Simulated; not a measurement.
# Pb4O14F4N4, a composed functional: a self-consistent calculation at fixed positions

Program: an electronic-structure code (development build), plane waves with its own PAW datasets. The cell is a crystal's, with a point defect. It was generated, and needn't be a real material.

## Input

Lengths are in Å, energies in eV and positions fractional. Keys for the starting density, mixing and convergence are left out.

```yaml
crystal:
  lattice:
    - [-5.424188, 0.012145, 0.042054]
    - [-0.07984, -0.14437, 9.375243]
    - [-0.037643, 7.729747, 2.233086]
  atoms:
    - { symbol: Pb, position: [0.008335, 0.061397, 0.751443] }
    - { symbol: Pb, position: [0.015844, 0.56335, 0.748377] }
    - { symbol: Pb, position: [0.990197, 0.445199, 0.235568] }
    - { symbol: Pb, position: [0.013636, 0.937294, 0.244226] }
    - { symbol: O, position: [0.499414, 0.138765, 0.764068] }
    - { symbol: O, position: [0.49318, 0.645414, 0.767003] }
    - { symbol: O, position: [0.496899, 0.025704, 0.236592] }
    - { symbol: O, position: [0.501671, 0.522536, 0.23436] }
    - { symbol: O, position: [0.289066, 0.34297, 0.627781] }
    - { symbol: O, position: [0.293976, 0.830852, 0.629022] }
    - { symbol: O, position: [0.71121, 0.151288, 0.372444] }
    - { symbol: O, position: [0.711822, 0.655858, 0.371989] }
    - { symbol: O, position: [0.708113, 0.341887, 0.619392] }
    - { symbol: O, position: [0.70055, 0.83655, 0.629918] }
    - { symbol: O, position: [0.278777, 0.146922, 0.375941] }
    - { symbol: O, position: [0.278807, 0.648683, 0.377239] }
    - { symbol: F, position: [0.506598, 0.272373, 0.67797] }
    - { symbol: "N", position: [0.490736, 0.777966, 0.674526] }
    - { symbol: "N", position: [0.493351, 0.117058, 0.323522] }
    - { symbol: "N", position: [0.493123, 0.610325, 0.320969] }
    - { symbol: F, position: [0.746238, 0.378298, 0.000325] }
    - { symbol: F, position: [0.74319, 0.884457, 0.994209] }
    - { symbol: "N", position: [0.246564, 0.384674, 0.007407] }
    - { symbol: F, position: [0.253642, 0.883421, 0.999352] }
    - { symbol: O, position: [0.001589, 0.139418, 0.999095] }
    - { symbol: O, position: [0.994813, 0.642919, 0.989716] }
kpoints:
  mp_grid: { grid: [4, 2, 3], shift: [0.5, 0.0, 0.0] }
magnetization:
  spin_polarized: false
scf:
  occupations: { method: methfessel_paxton, width: 0.0367 }
  lower_state_search: "off"
hamiltonian:
  pseudopotentials: { kind: paw }
  xc: { exchange: { rpw86: 0.35, rpbe: 0.65 }, correlation: pbesol }
basis:
  ecutwfc: 420
```

## Result

- Free energy: -60611.4490 eV per cell, -2331.2096 eV per atom (its zero depends on the PAW datasets)
- Energy extrapolated to zero smearing: -60611.4484 eV per cell
- Valence electrons: 188
- k-points at the start of the run: 12
- Spin: not polarised

Electrons near each atom are the smooth valence density's integral over a sphere (radii in Å: Pb 1.40, O 0.95, F 0.96, N 1.02). The spheres may overlap, only waves up to 11 Å⁻¹ are summed, and the values aren't ionic charges.

| Atom | Electrons |
|---|---|
| Pb 1 | 11.72 |
| Pb 2 | 11.75 |
| Pb 3 | 11.75 |
| Pb 4 | 11.71 |
| O 5 | 5.90 |
| O 6 | 5.92 |
| O 7 | 5.97 |
| O 8 | 6.03 |
| O 9 | 5.67 |
| O 10 | 6.11 |
| O 11 | 5.81 |
| O 12 | 5.72 |
| O 13 | 5.79 |
| O 14 | 5.89 |
| O 15 | 5.88 |
| O 16 | 5.80 |
| F 17 | 7.51 |
| N 18 | 6.84 |
| N 19 | 6.45 |
| N 20 | 6.31 |
| F 21 | 6.54 |
| F 22 | 6.54 |
| N 23 | 4.13 |
| F 24 | 6.56 |
| O 25 | 5.35 |
| O 26 | 5.35 |

Long-wave Fourier components of the smooth valence density, as its integral over the cell times exp(-iG·r), in electrons:

| h k l | d, Å | Re | Im |
|---|---|---|---|
| 0 1 0 | 9.046 | 1.28 | 0.50 |
| 0 0 1 | 7.763 | -0.64 | 2.28 |
| 0 1 1 | 6.847 | 2.65 | 2.18 |
| 1 0 0 | 5.424 | 3.51 | -0.37 |
| 0 1 -1 | 5.249 | 1.02 | 1.94 |
| 1 1 0 | 4.681 | 2.62 | -0.44 |
| 1 -1 0 | 4.622 | -3.23 | -4.41 |
| 0 2 0 | 4.523 | 12.8 | -7.25 |
| 1 0 1 | 4.456 | 24.9 | 0.44 |
| 0 2 1 | 4.449 | 14.6 | -8.64 |
| 1 0 -1 | 4.436 | 22.7 | 4.98 |
| 1 1 1 | 4.283 | -2.43 | -2.89 |
| 1 -1 -1 | 4.220 | -0.46 | -0.36 |
| 0 1 2 | 3.964 | -0.72 | 3.84 |

This state isn't known to be the ground state.
